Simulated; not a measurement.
# Au2Si2Ce, r2SCAN: a self-consistent calculation at fixed positions

Program: an electronic-structure code (development build), plane waves with its own PAW datasets. The cell is strained, with displaced atoms. It was generated, and needn't be a real material.

## Input

Lengths are in Å, energies in eV and positions fractional. Keys for the starting density, mixing and convergence are left out.

```yaml
crystal:
  lattice:
    - [0.09816, 4.346832, 0.139204]
    - [4.457376, 0.09816, 0.015725]
    - [2.259156, 2.057743, -4.942504]
  atoms:
    - { symbol: Au, position: [0.762707, 0.25136, 0.505696] }
    - { symbol: Au, position: [0.227532, 0.72891, 0.525592] }
    - { symbol: Si, position: [0.40863, 0.369806, 0.213434] }
    - { symbol: Si, position: [0.633607, 0.596703, 0.766752] }
    - { symbol: Ce, position: [0.015383, 0.996694, 0.981631] }
kpoints:
  mp_grid: { grid: [5, 5, 4], shift: [0.5, 0.0, 0.0] }
magnetization:
  spin_polarized: false
scf:
  occupations: { method: fermi_dirac }
  lower_state_search: "off"
hamiltonian:
  pseudopotentials: { kind: paw }
  xc: r2scan
basis:
  ecutwfc: 500
```

## Result

- Free energy: -34197.6049 eV per cell, -6839.5210 eV per atom (its zero depends on the PAW datasets)
- Energy extrapolated to zero smearing: -34197.5089 eV per cell
- Valence electrons: 58
- k-points at the start of the run: 51
- Spin: not polarised

Electrons near each atom are the smooth valence density's integral over a sphere (radii in Å: Au 1.40, Si 1.40, Ce 1.40). The spheres may overlap, only waves up to 11 Å⁻¹ are summed, and the values aren't ionic charges.

| Atom | Electrons |
|---|---|
| Au 1 | 18.04 |
| Au 2 | 18.04 |
| Si 3 | 3.48 |
| Si 4 | 3.70 |
| Ce 5 | 9.25 |

Long-wave Fourier components of the smooth valence density, as the integral over the cell of the density times exp(-iG·r), in electrons:

| h k l | d, Å | Re | Im |
|---|---|---|---|
| 0 0 1 | 5.012 | -22.4 | 4.12 |
| 0 1 0 | 4.078 | 1.72 | -0.33 |
| 1 0 0 | 4.077 | 6.92 | -0.16 |
| 0 1 1 | 4.063 | 3.88 | 0.41 |
| 1 0 1 | 3.890 | 2.22 | 0.44 |
| 1 1 1 | 3.178 | -17.0 | 0.43 |
| 1 -1 0 | 3.041 | -17.1 | -0.33 |
| 1 1 0 | 2.748 | 25.3 | 1.68 |
| 1 0 -1 | 2.734 | 0.77 | -1.44 |
| 0 1 -1 | 2.679 | 7.05 | 0.11 |
| 0 1 2 | 2.666 | 5.22 | 0.89 |
| 1 -1 -1 | 2.649 | 24.3 | 0.52 |
| 1 1 2 | 2.624 | 24.1 | -1.58 |
| 1 0 2 | 2.568 | 3.45 | 0.50 |

This state isn't known to be the ground state. Spin polarisation was switched off, and a magnetic state may lie much lower.
